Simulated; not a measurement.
# Mn4Sb4, PBE: a self-consistent calculation at fixed positions

Program: an electronic-structure code (development build), plane waves with its own PAW datasets. The cell is a known structure type with other elements put in, at an estimated volume. It was generated, and needn't be a real material.

## Input

Lengths are in Å, energies in eV and positions fractional. Keys for the starting density, mixing and convergence are left out.

```yaml
crystal:
  lattice:
    - [5.90947502, 0.0, 0.0]
    - [0.0, 6.54581814, 0.0]
    - [0.0, 0.0, 3.66206923]
  atoms:
    - { symbol: Mn, position: [0.0033, 0.1993, 0.25], spin: 4.5, spin_axis: [0.0, 0.0, 1.0] }
    - { symbol: Mn, position: [0.9967, 0.8007, 0.75], spin: 4.5, spin_axis: [0.0, 0.0, 1.0] }
    - { symbol: Mn, position: [0.5033, 0.3007, 0.25], spin: 4.5, spin_axis: [0.0, 0.0, 1.0] }
    - { symbol: Mn, position: [0.4967, 0.6993, 0.75], spin: 4.5, spin_axis: [0.0, 0.0, 1.0] }
    - { symbol: Sb, position: [0.1992, 0.5773, 0.25] }
    - { symbol: Sb, position: [0.8008, 0.4227, 0.75] }
    - { symbol: Sb, position: [0.6992, 0.9227, 0.25] }
    - { symbol: Sb, position: [0.3008, 0.0773, 0.75] }
kpoints:
  mp_grid: { grid: [3, 3, 5], shift: [0.5, 0.0, 0.0] }
magnetization:
  noncollinear: true
  spin_orbit: false
scf:
  occupations: { method: methfessel_paxton, width: 0.0179 }
hamiltonian:
  pseudopotentials: { kind: paw }
  xc: pbe
basis:
  ecutwfc: 420
```

## Result

- Free energy: -41532.6112 eV per cell, -5191.5764 eV per atom (its zero depends on the PAW datasets)
- Energy extrapolated to zero smearing: -41532.6112 eV per cell
- Valence electrons: 120
- k-points at the start of the run: 12
- Spin: spinor wavefunctions
- Total spin moment of the cell: about (0.0, 0.0, 8.1) μB

Electrons near each atom are the smooth valence density's integral over a sphere (radii in Å: Mn 1.40, Sb 1.40). The spheres may overlap, only waves up to 11 Å⁻¹ are summed, and the values aren't ionic charges. The spin moments are the program's own, under a smooth weight round each atom that overlaps its neighbours', so an atom can show some of a neighbour's spin and they needn't add up to the total.

| Atom | Electrons | Spin moment (x, y, z), μB |
|---|---|---|
| Mn 1 | 14.64 | 0.00, 0.00, 2.05 |
| Mn 2 | 14.64 | 0.00, 0.00, 2.05 |
| Mn 3 | 14.64 | 0.00, 0.00, 2.05 |
| Mn 4 | 14.64 | 0.00, 0.00, 2.05 |
| Sb 5 | 13.35 | 0.00, 0.00, -0.08 |
| Sb 6 | 13.35 | 0.00, 0.00, -0.08 |
| Sb 7 | 13.35 | 0.00, 0.00, -0.08 |
| Sb 8 | 13.35 | 0.00, 0.00, -0.08 |

Long-wave Fourier components of the smooth valence density, as its integral over the cell times exp(-iG·r), in electrons:

| h k l | d, Å | Re | Im |
|---|---|---|---|
| 1 1 0 | 4.386 | 3.04 | 0.00 |
| 1 -1 0 | 4.386 | 3.04 | 0.00 |
| 0 2 0 | 3.273 | -13.9 | 0.00 |
| 0 1 1 | 3.196 | -23.7 | 0.00 |
| 0 1 -1 | 3.196 | 23.7 | 0.00 |
| 2 0 0 | 2.955 | 13.1 | 0.00 |
| 1 2 0 | 2.863 | -27.2 | 0.00 |
| 1 -2 0 | 2.863 | 27.2 | 0.00 |
| 1 1 1 | 2.811 | 27.9 | 0.00 |
| 1 1 -1 | 2.811 | -27.9 | 0.00 |
| 1 -1 1 | 2.811 | 27.9 | 0.00 |
| 1 -1 -1 | 2.811 | -27.9 | 0.00 |
| 2 1 0 | 2.693 | 7.53 | 0.00 |
| 2 -1 0 | 2.693 | -7.53 | 0.00 |

This state isn't known to be the ground state.
